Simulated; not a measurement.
# Li2CuO2, HSE06: a self-consistent calculation at fixed positions

Program: an electronic-structure code (development build), plane waves with its own PAW datasets. The cell matches entry 1006072 of the Crystallography Open Database, at 1.050 times its volume per atom.

## Input

Lengths are in Å, energies in eV and positions fractional. Keys for the starting density, mixing and convergence are left out.

```yaml
crystal:
  lattice:
    - [-1.85707631, 1.45346172, 4.76526]
    - [1.85707631, -1.45346172, 4.76526]
    - [1.85707631, 1.45346172, -4.76526]
  atoms:
    - { symbol: Li, position: [0.2869, 0.7869, 0.5] }
    - { symbol: Li, position: [0.7131, 0.2131, 0.5] }
    - { symbol: Cu, position: [0.0, 0.5, 0.5], spin: 1.0 }
    - { symbol: O, position: [0.3577, 0.3577, 0.0] }
    - { symbol: O, position: [0.6423, 0.6423, 0.0] }
kpoints:
  mp_grid: { grid: [6, 5, 8], shift: [0, 0, 0] }
magnetization:
  spin_polarized: true
scf:
  occupations: { method: fermi_dirac }
hamiltonian:
  pseudopotentials: { kind: paw }
  xc: hse06
basis:
  ecutwfc: 420
```

## Result

- Free energy: -8170.4232 eV per cell, -1634.0846 eV per atom (its zero depends on the PAW datasets)
- Energy extrapolated to zero smearing: -8170.4232 eV per cell
- Valence electrons: 37
- k-points at the start of the run: 122
- Spin: collinear
- Total spin moment of the cell: about 1.0 μB

Electrons near each atom are the smooth valence density's integral over a sphere (radii in Å: Li 1.40, Cu 1.40, O 0.95). The spheres may overlap, only waves up to 11 Å⁻¹ are summed, and the values aren't ionic charges. The spin moments are the program's own, from other spheres that don't overlap.

| Atom | Electrons | Spin moment, μB |
|---|---|---|
| Li 1 | 3.68 | 0.00 |
| Li 2 | 3.68 | 0.00 |
| Cu 3 | 18.84 | 0.71 |
| O 4 | 5.73 | 0.15 |
| O 5 | 5.73 | 0.15 |

Long-wave Fourier components of the smooth valence density, as its integral over the cell times exp(-iG·r), in electrons:

| h k l | d, Å | Re | Im |
|---|---|---|---|
| 1 1 -1 | 4.765 | 10.1 | 0.00 |
| 0 1 0 | 3.461 | -20.6 | 0.00 |
| 1 0 -1 | 3.461 | -20.6 | 0.00 |
| 0 1 -1 | 2.780 | 7.66 | 0.00 |
| 1 0 0 | 2.780 | 7.66 | 0.00 |
| 1 2 -1 | 2.414 | -8.21 | 0.00 |
| 2 1 -2 | 2.414 | -8.21 | 0.00 |
| 2 2 -2 | 2.383 | 8.08 | 0.00 |
| 0 0 1 | 2.289 | -8.63 | 0.00 |
| 1 -1 0 | 2.289 | -8.63 | 0.00 |
| 1 2 -2 | 2.145 | 20.1 | 0.00 |
| 2 1 -1 | 2.145 | 20.1 | 0.00 |
| 0 2 -1 | 2.063 | -10.3 | 0.00 |
| 1 1 0 | 2.063 | -10.3 | 0.00 |

This state isn't known to be the ground state.
